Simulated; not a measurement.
# Bi2S2, PBE: a self-consistent calculation at fixed positions

Program: an electronic-structure code (development build), plane waves with its own PAW datasets. The cell is a known structure type with other elements put in, at an estimated volume. It was generated, and needn't be a real material.

## Input

Lengths are in Å, energies in eV and positions fractional. Keys for the starting density, mixing and convergence are left out.

```yaml
crystal:
  lattice:
    - [3.030273, 2.873486, 0.0]
    - [3.030273, -2.873486, 0.0]
    - [1.04292, 0.0, -16.801357]
  atoms:
    - { symbol: Bi, position: [0.7213, 0.7213, 0.59435] }
    - { symbol: Bi, position: [0.2787, 0.2787, 0.40565] }
    - { symbol: S, position: [0.2379, 0.2379, 0.5655] }
    - { symbol: S, position: [0.7621, 0.7621, 0.4345] }
kpoints:
  mp_grid: { grid: [4, 4, 1], shift: [0.5, 0.5, 0.0] }
magnetization:
  spin_polarized: false
scf:
  occupations: { method: fermi_dirac, width: 0.0158 }
  lower_state_search: "off"
hamiltonian:
  pseudopotentials: { kind: paw }
  xc: pbe
basis:
  ecutwfc: 420
```

## Result

- Free energy: -26597.0419 eV per cell, -6649.2605 eV per atom (its zero depends on the PAW datasets)
- Energy extrapolated to zero smearing: -26597.0413 eV per cell
- Valence electrons: 42
- k-points at the start of the run: 6
- Spin: not polarised

Electrons near each atom are the smooth valence density's integral over a sphere (radii in Å: Bi 1.40, S 1.32). The spheres may overlap, only waves up to 11 Å⁻¹ are summed, and the values aren't ionic charges.

| Atom | Electrons |
|---|---|
| Bi 1 | 12.65 |
| Bi 2 | 12.65 |
| S 3 | 5.18 |
| S 4 | 5.18 |

Long-wave Fourier components of the smooth valence density, as its integral over the cell times exp(-iG·r), in electrons:

| h k l | d, Å | Re | Im |
|---|---|---|---|
| 0 0 1 | 16.801 | -35.0 | 0.00 |
| 0 0 2 | 8.401 | 17.6 | 0.00 |
| 0 0 3 | 5.601 | 1.82 | 0.00 |
| 0 0 4 | 4.200 | -15.6 | 0.00 |
| 0 1 0 | 4.166 | -3.09 | 0.00 |
| 1 0 0 | 4.166 | -3.09 | 0.00 |
| 0 1 1 | 4.085 | -5.58 | 0.00 |
| 1 0 1 | 4.085 | -5.58 | 0.00 |
| 0 1 -1 | 4.004 | 10.4 | 0.00 |
| 1 0 -1 | 4.004 | 10.4 | 0.00 |
| 0 1 2 | 3.798 | 11.4 | 0.00 |
| 1 0 2 | 3.798 | 11.4 | 0.00 |
| 0 1 -2 | 3.671 | -13.0 | 0.00 |
| 1 0 -2 | 3.671 | -13.0 | 0.00 |

This state isn't known to be the ground state.
